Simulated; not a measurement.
# O6Si2Tm2, PBE: a self-consistent calculation at fixed positions

Program: an electronic-structure code (development build), plane waves with its own PAW datasets. The cell is a known structure type with other elements put in, then strained and with its atoms displaced. It was generated, and needn't be a real material.

## Input

Lengths are in Å, energies in eV and positions fractional. Keys for the starting density, mixing and convergence are left out.

```yaml
crystal:
  lattice:
    - [5.196956, -0.002366, -0.018168]
    - [-2.600527, 4.487491, 0.008097]
    - [-2.618627, 1.495398, 5.612459]
  atoms:
    - { symbol: O, position: [0.975165, 0.742321, 0.755185] }
    - { symbol: O, position: [0.262612, 0.44942, 0.768007] }
    - { symbol: O, position: [0.552685, 0.040382, 0.757876] }
    - { symbol: O, position: [0.018177, 0.244072, 0.246661] }
    - { symbol: O, position: [0.760686, 0.543483, 0.247894] }
    - { symbol: O, position: [0.456101, 0.948759, 0.241849] }
    - { symbol: Si, position: [0.259093, 0.748482, 0.765736] }
    - { symbol: Si, position: [0.747504, 0.246083, 0.247098] }
    - { symbol: Tm, position: [0.991697, 0.991399, 0.99441] }
    - { symbol: Tm, position: [0.510783, 0.506797, 0.50075] }
kpoints:
  mp_grid: { grid: [4, 4, 3], shift: [0.5, 0.0, 0.5] }
magnetization:
  spin_polarized: false
scf:
  occupations: { method: fermi_dirac }
  lower_state_search: "off"
hamiltonian:
  pseudopotentials: { kind: paw }
  xc: pbe
basis:
  ecutwfc: 420
```

## Result

- Free energy: -30508.2626 eV per cell, -3050.8263 eV per atom (its zero depends on the PAW datasets)
- Energy extrapolated to zero smearing: -30507.8706 eV per cell
- Valence electrons: 90
- k-points at the start of the run: 24
- Spin: not polarised

Electrons near each atom are the smooth valence density's integral over a sphere (radii in Å: O 0.95, Si 1.40, Tm 1.40). The spheres may overlap, only waves up to 11 Å⁻¹ are summed, and the values aren't ionic charges.

| Atom | Electrons |
|---|---|
| O 1 | 5.99 |
| O 2 | 5.87 |
| O 3 | 5.92 |
| O 4 | 5.99 |
| O 5 | 5.92 |
| O 6 | 5.91 |
| Si 7 | 8.07 |
| Si 8 | 8.39 |
| Tm 9 | 21.07 |
| Tm 10 | 20.99 |

Long-wave Fourier components of the smooth valence density, as its integral over the cell times exp(-iG·r), in electrons:

| h k l | d, Å | Re | Im |
|---|---|---|---|
| 0 0 1 | 5.604 | 1.88 | 0.72 |
| 1 -1 -1 | 4.352 | -0.67 | -0.60 |
| 1 0 0 | 4.336 | 0.23 | 2.75 |
| 0 1 0 | 4.335 | -0.02 | 1.91 |
| 1 0 -1 | 3.974 | 26.6 | -0.68 |
| 0 1 1 | 3.957 | 28.1 | 0.50 |
| 1 -1 0 | 3.957 | 26.8 | -0.01 |
| 1 -1 -2 | 3.080 | 40.2 | -1.91 |
| 0 1 -1 | 3.068 | 38.1 | -0.04 |
| 1 0 1 | 3.060 | 39.1 | -0.97 |
| 0 0 2 | 2.802 | 2.72 | 2.02 |
| 1 0 -2 | 2.700 | -1.19 | 0.04 |
| 0 1 2 | 2.690 | -0.20 | 1.71 |
| 1 -1 1 | 2.686 | -0.03 | 1.90 |

This state isn't known to be the ground state.
